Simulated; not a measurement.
# SnAs2F6, a composed functional: a self-consistent calculation at fixed positions

Program: an electronic-structure code (development build), plane waves with its own PAW datasets. The cell is a known structure type with other elements put in, then strained and with its atoms displaced. It was generated, and needn't be a real material.

## Input

Lengths are in Å, energies in eV and positions fractional. Keys for the starting density, mixing and convergence are left out.

```yaml
crystal:
  lattice:
    - [3.361693, 5.832329, 0.002569]
    - [-3.373716, 5.839271, 0.047986]
    - [-0.035337, 0.02271, 5.243522]
  atoms:
    - { symbol: Sn, position: [0.967172, 0.037772, 0.983607] }
    - { symbol: As, position: [0.666658, 0.642123, 0.711474] }
    - { symbol: As, position: [0.297911, 0.37962, 0.245185] }
    - { symbol: F, position: [0.304321, 0.850245, 0.238705] }
    - { symbol: F, position: [0.905043, 0.292274, 0.209317] }
    - { symbol: F, position: [0.843277, 0.840721, 0.213899] }
    - { symbol: F, position: [0.150498, 0.221906, 0.789265] }
    - { symbol: F, position: [0.136358, 0.766641, 0.756164] }
    - { symbol: F, position: [0.65198, 0.157893, 0.751291] }
kpoints:
  mp_grid: { grid: [3, 3, 4], shift: [0.5, 0.5, 0.0] }
magnetization:
  spin_polarized: false
scf:
  occupations: { method: fermi_dirac, width: 0.1043 }
  lower_state_search: "off"
hamiltonian:
  pseudopotentials: { kind: paw }
  xc: { exchange: r2scan, correlation: pbe }
basis:
  ecutwfc: 500
```

## Result

- Free energy: -20614.0200 eV per cell, -2290.4467 eV per atom (its zero depends on the PAW datasets)
- Energy extrapolated to zero smearing: -20613.8081 eV per cell
- Valence electrons: 86
- k-points at the start of the run: 19
- Spin: not polarised

Electrons near each atom are the smooth valence density's integral over a sphere (radii in Å: Sn 1.40, As 1.40, F 0.96). The spheres may overlap, only waves up to 11 Å⁻¹ are summed, and the values aren't ionic charges.

| Atom | Electrons |
|---|---|
| Sn 1 | 12.00 |
| As 2 | 13.11 |
| As 3 | 13.07 |
| F 4 | 6.62 |
| F 5 | 6.71 |
| F 6 | 6.63 |
| F 7 | 6.61 |
| F 8 | 6.69 |
| F 9 | 6.63 |

Long-wave Fourier components of the smooth valence density, as its integral over the cell times exp(-iG·r), in electrons:

| h k l | d, Å | Re | Im |
|---|---|---|---|
| 0 1 0 | 5.838 | 4.92 | -2.35 |
| 1 1 0 | 5.836 | 7.54 | -1.26 |
| 1 0 0 | 5.828 | 12.2 | -0.78 |
| 0 0 1 | 5.243 | 13.7 | 0.95 |
| 0 1 1 | 3.932 | 4.74 | -3.76 |
| 1 1 1 | 3.917 | 19.8 | 3.21 |
| 1 0 -1 | 3.912 | 26.7 | 2.93 |
| 1 0 1 | 3.884 | -0.15 | -3.91 |
| 1 1 -1 | 3.884 | -0.47 | -1.05 |
| 0 1 -1 | 3.870 | 18.1 | -7.75 |
| 1 2 0 | 3.372 | 20.4 | 7.06 |
| 1 -1 0 | 3.368 | 18.6 | 7.29 |
| 2 1 0 | 3.366 | 16.6 | -1.23 |
| 0 2 0 | 2.919 | -15.7 | 3.90 |

This state isn't known to be the ground state.
